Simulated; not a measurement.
# Tl2Ca4ClO6, r2SCAN: a self-consistent calculation at fixed positions

Program: an electronic-structure code (development build), plane waves with its own PAW datasets. The cell is a crystal's, with a point defect. It was generated, and needn't be a real material.

## Input

Lengths are in Å, energies in eV and positions fractional. Keys for the starting density, mixing and convergence are left out.

```yaml
crystal:
  lattice:
    - [4.009313, 0.083094, 0.002105]
    - [-1.932695, 3.367882, 0.04715]
    - [0.0101, 0.267019, 18.694538]
  atoms:
    - { symbol: Tl, position: [0.617739, 0.331354, 0.75539] }
    - { symbol: Tl, position: [0.316439, 0.650311, 0.251698] }
    - { symbol: Ca, position: [0.330728, 0.689199, 0.608569] }
    - { symbol: Ca, position: [0.698134, 0.355986, 0.112614] }
    - { symbol: Ca, position: [0.323941, 0.687741, 0.884924] }
    - { symbol: Ca, position: [0.673416, 0.317481, 0.398585] }
    - { symbol: Cl, position: [0.008467, 0.016465, 0.506068] }
    - { symbol: O, position: [0.686729, 0.356852, 0.633871] }
    - { symbol: O, position: [0.336677, 0.656202, 0.139972] }
    - { symbol: O, position: [0.642376, 0.325997, 0.861464] }
    - { symbol: O, position: [0.357515, 0.678259, 0.362818] }
    - { symbol: O, position: [0.339537, 0.690809, 0.746818] }
    - { symbol: O, position: [0.621717, 0.340488, 0.250686] }
kpoints:
  mp_grid: { grid: [5, 5, 1], shift: [0.5, 0.5, 0.5] }
magnetization:
  spin_polarized: false
scf:
  occupations: { method: fermi_dirac }
  lower_state_search: "off"
hamiltonian:
  pseudopotentials: { kind: paw }
  xc: r2scan
total_charge: 2
basis:
  ecutwfc: 500
```

## Result

- Free energy: -34721.3822 eV per cell, -2670.8756 eV per atom (its zero depends on the PAW datasets)
- Energy extrapolated to zero smearing: -34721.2767 eV per cell
- Valence electrons: 107
- k-points at the start of the run: 13
- Spin: not polarised

Electrons near each atom are the smooth valence density's integral over a sphere (radii in Å: Tl 1.40, Ca 1.40, Cl 1.28, O 0.95). The spheres may overlap, only waves up to 11 Å⁻¹ are summed, and the values aren't ionic charges.

| Atom | Electrons |
|---|---|
| Tl 1 | 11.39 |
| Tl 2 | 11.37 |
| Ca 3 | 8.41 |
| Ca 4 | 8.41 |
| Ca 5 | 8.45 |
| Ca 6 | 8.35 |
| Cl 7 | 6.19 |
| O 8 | 5.53 |
| O 9 | 5.64 |
| O 10 | 5.71 |
| O 11 | 5.59 |
| O 12 | 5.59 |
| O 13 | 5.57 |

Long-wave Fourier components of the smooth valence density, as its integral over the cell times exp(-iG·r), in electrons:

| h k l | d, Å | Re | Im |
|---|---|---|---|
| 0 0 1 | 18.689 | -7.79 | 0.59 |
| 0 0 2 | 9.344 | -25.8 | 0.14 |
| 0 0 3 | 6.230 | -9.49 | 0.54 |
| 0 0 4 | 4.672 | -13.2 | -1.70 |
| 0 0 5 | 3.738 | -2.28 | -0.84 |
| 1 0 0 | 3.518 | -32.7 | -2.19 |
| 1 0 1 | 3.467 | -6.90 | -1.86 |
| 1 0 -1 | 3.449 | -0.54 | 1.67 |
| 0 1 0 | 3.406 | -29.9 | 0.78 |
| 1 -1 0 | 3.392 | -29.1 | -2.00 |
| 0 1 1 | 3.368 | -1.70 | 2.59 |
| 1 -1 -1 | 3.346 | -9.69 | -0.51 |
| 0 1 -1 | 3.334 | -7.82 | -2.25 |
| 1 -1 1 | 3.329 | 3.08 | -1.34 |

This state isn't known to be the ground state.
